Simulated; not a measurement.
# K2Au6O8, a composed functional: a self-consistent calculation at fixed positions

Program: an electronic-structure code (development build), plane waves with its own PAW datasets. The cell is a crystal's, with a point defect. It was generated, and needn't be a real material.

## Input

Lengths are in Å, energies in eV and positions fractional. Keys for the starting density, mixing and convergence are left out.

```yaml
crystal:
  lattice:
    - [6.387565, 0.014606, 0.186239]
    - [0.014606, 6.301955, 0.011175]
    - [0.186239, 0.011175, 6.247313]
  atoms:
    - { symbol: K, position: [0.003697, 0.997547, 0.000568] }
    - { symbol: K, position: [0.495128, 0.507807, 0.498412] }
    - { symbol: Au, position: [0.248391, 0.003481, 0.492164] }
    - { symbol: O, position: [0.509848, 0.748387, 0.996725] }
    - { symbol: Au, position: [0.750511, 0.00437, 0.497418] }
    - { symbol: Au, position: [0.502129, 0.246516, 0.99833] }
    - { symbol: Au, position: [0.004074, 0.513032, 0.750242] }
    - { symbol: Au, position: [0.001125, 0.486856, 0.258717] }
    - { symbol: O, position: [0.249388, 0.248977, 0.250802] }
    - { symbol: O, position: [0.247757, 0.742881, 0.750269] }
    - { symbol: O, position: [0.750833, 0.747291, 0.249152] }
    - { symbol: O, position: [0.756739, 0.243122, 0.743474] }
    - { symbol: O, position: [0.753298, 0.752632, 0.756661] }
    - { symbol: O, position: [0.750681, 0.254141, 0.246776] }
    - { symbol: O, position: [0.248235, 0.246515, 0.752817] }
    - { symbol: Au, position: [0.249379, 0.737734, 0.256607] }
kpoints:
  mp_grid: { grid: [3, 3, 3], shift: [0.5, 0.5, 0.0] }
magnetization:
  spin_polarized: false
scf:
  occupations: { method: methfessel_paxton, width: 0.0432 }
  lower_state_search: "off"
hamiltonian:
  pseudopotentials: { kind: paw }
  xc: { exchange: rpw86, correlation: none }
basis:
  ecutwfc: 420
```

## Result

- Free energy: -86156.9049 eV per cell, -5384.8066 eV per atom (its zero depends on the PAW datasets)
- Energy extrapolated to zero smearing: -86156.9051 eV per cell
- Valence electrons: 180
- k-points at the start of the run: 14
- Spin: not polarised

Electrons near each atom are the smooth valence density's integral over a sphere (radii in Å: K 1.40, Au 1.40, O 0.95). The spheres may overlap, only waves up to 11 Å⁻¹ are summed, and the values aren't ionic charges.

| Atom | Electrons |
|---|---|
| K 1 | 7.97 |
| K 2 | 7.99 |
| Au 3 | 17.97 |
| O 4 | 5.24 |
| Au 5 | 17.61 |
| Au 6 | 17.53 |
| Au 7 | 17.61 |
| Au 8 | 17.98 |
| O 9 | 5.55 |
| O 10 | 5.43 |
| O 11 | 5.40 |
| O 12 | 5.50 |
| O 13 | 5.39 |
| O 14 | 5.51 |
| O 15 | 5.48 |
| Au 16 | 18.35 |

Long-wave Fourier components of the smooth valence density, as its integral over the cell times exp(-iG·r), in electrons:

| h k l | d, Å | Re | Im |
|---|---|---|---|
| 1 0 0 | 6.379 | 12.0 | -11.5 |
| 0 1 0 | 6.302 | -0.86 | -0.30 |
| 0 0 1 | 6.239 | -12.3 | -11.9 |
| 1 0 1 | 4.598 | -17.8 | 1.38 |
| 1 1 0 | 4.493 | -6.68 | 11.3 |
| 1 -1 0 | 4.473 | -26.0 | -7.57 |
| 0 1 1 | 4.441 | -7.92 | -8.83 |
| 0 1 -1 | 4.426 | -22.4 | -9.98 |
| 1 0 -1 | 4.335 | 2.03 | 1.26 |
| 1 1 1 | 3.724 | -3.26 | 0.07 |
| 1 -1 1 | 3.704 | 3.27 | -0.94 |
| 1 1 -1 | 3.572 | 1.39 | 16.9 |
| 1 -1 -1 | 3.570 | -0.18 | -17.5 |
| 2 0 0 | 3.190 | -16.7 | -1.61 |

This state isn't known to be the ground state.
